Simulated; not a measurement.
# O4Cl2Cd2Nb2, LDA: a self-consistent calculation at fixed positions

Program: an electronic-structure code (development build), plane waves with its own PAW datasets. The cell is a known structure type with other elements put in, then strained and with its atoms displaced. It was generated, and needn't be a real material.

## Input

Lengths are in Å, energies in eV and positions fractional. Keys for the starting density, mixing and convergence are left out.

```yaml
crystal:
  lattice:
    - [7.382478, 0.00094, 0.013658]
    - [0.000513, 4.037099, 0.018568]
    - [-1.167603, 0.026479, 5.770456]
  atoms:
    - { symbol: O, position: [0.868567, 0.234591, 0.532043] }
    - { symbol: O, position: [0.127883, 0.727688, 0.51142] }
    - { symbol: O, position: [0.400269, 0.247505, 0.576133] }
    - { symbol: O, position: [0.607404, 0.759094, 0.445036] }
    - { symbol: Cl, position: [0.813428, 0.76449, 0.04579] }
    - { symbol: Cl, position: [0.188035, 0.258186, 0.96372] }
    - { symbol: Cd, position: [0.918622, 0.784135, 0.658348] }
    - { symbol: Cd, position: [0.099146, 0.24018, 0.336479] }
    - { symbol: Nb, position: [0.588609, 0.299185, 0.313554] }
    - { symbol: Nb, position: [0.402627, 0.745995, 0.704777] }
kpoints:
  mp_grid: { grid: [3, 5, 3], shift: [0.0, 0.5, 0.0] }
magnetization:
  spin_polarized: false
scf:
  occupations: { method: fermi_dirac, width: 0.0252 }
  lower_state_search: "off"
hamiltonian:
  pseudopotentials: { kind: paw }
  xc: lda
basis:
  ecutwfc: 420
```

## Result

- Free energy: -29429.7340 eV per cell, -2942.9734 eV per atom (its zero depends on the PAW datasets)
- Energy extrapolated to zero smearing: -29429.7259 eV per cell
- Valence electrons: 104
- k-points at the start of the run: 23
- Spin: not polarised

Electrons near each atom are the smooth valence density's integral over a sphere (radii in Å: O 0.95, Cl 1.28, Cd 1.40, Nb 1.40). The spheres may overlap, only waves up to 11 Å⁻¹ are summed, and the values aren't ionic charges.

| Atom | Electrons |
|---|---|
| O 1 | 5.64 |
| O 2 | 5.70 |
| O 3 | 5.62 |
| O 4 | 5.62 |
| Cl 5 | 6.14 |
| Cl 6 | 6.18 |
| Cd 7 | 19.20 |
| Cd 8 | 18.80 |
| Nb 9 | 11.09 |
| Nb 10 | 11.08 |

Long-wave Fourier components of the smooth valence density, as its integral over the cell times exp(-iG·r), in electrons:

| h k l | d, Å | Re | Im |
|---|---|---|---|
| 1 0 0 | 7.239 | 15.8 | -1.91 |
| 0 0 1 | 5.772 | -35.7 | 1.99 |
| 1 0 -1 | 5.019 | -4.58 | -1.18 |
| 1 0 1 | 4.134 | -6.46 | 0.57 |
| 0 1 0 | 4.037 | 1.77 | 0.04 |
| 2 0 0 | 3.619 | 14.8 | -1.10 |
| 1 1 0 | 3.529 | -8.54 | 2.14 |
| 1 -1 0 | 3.523 | 19.1 | 0.60 |
| 2 0 -1 | 3.380 | 22.3 | -0.68 |
| 0 1 1 | 3.323 | -32.1 | 3.57 |
| 0 1 -1 | 3.294 | 29.7 | -3.40 |
| 1 -1 -1 | 3.156 | -6.98 | 3.52 |
| 1 1 -1 | 3.136 | 8.47 | -4.65 |
| 1 1 1 | 2.900 | -17.3 | 1.02 |

This state isn't known to be the ground state.
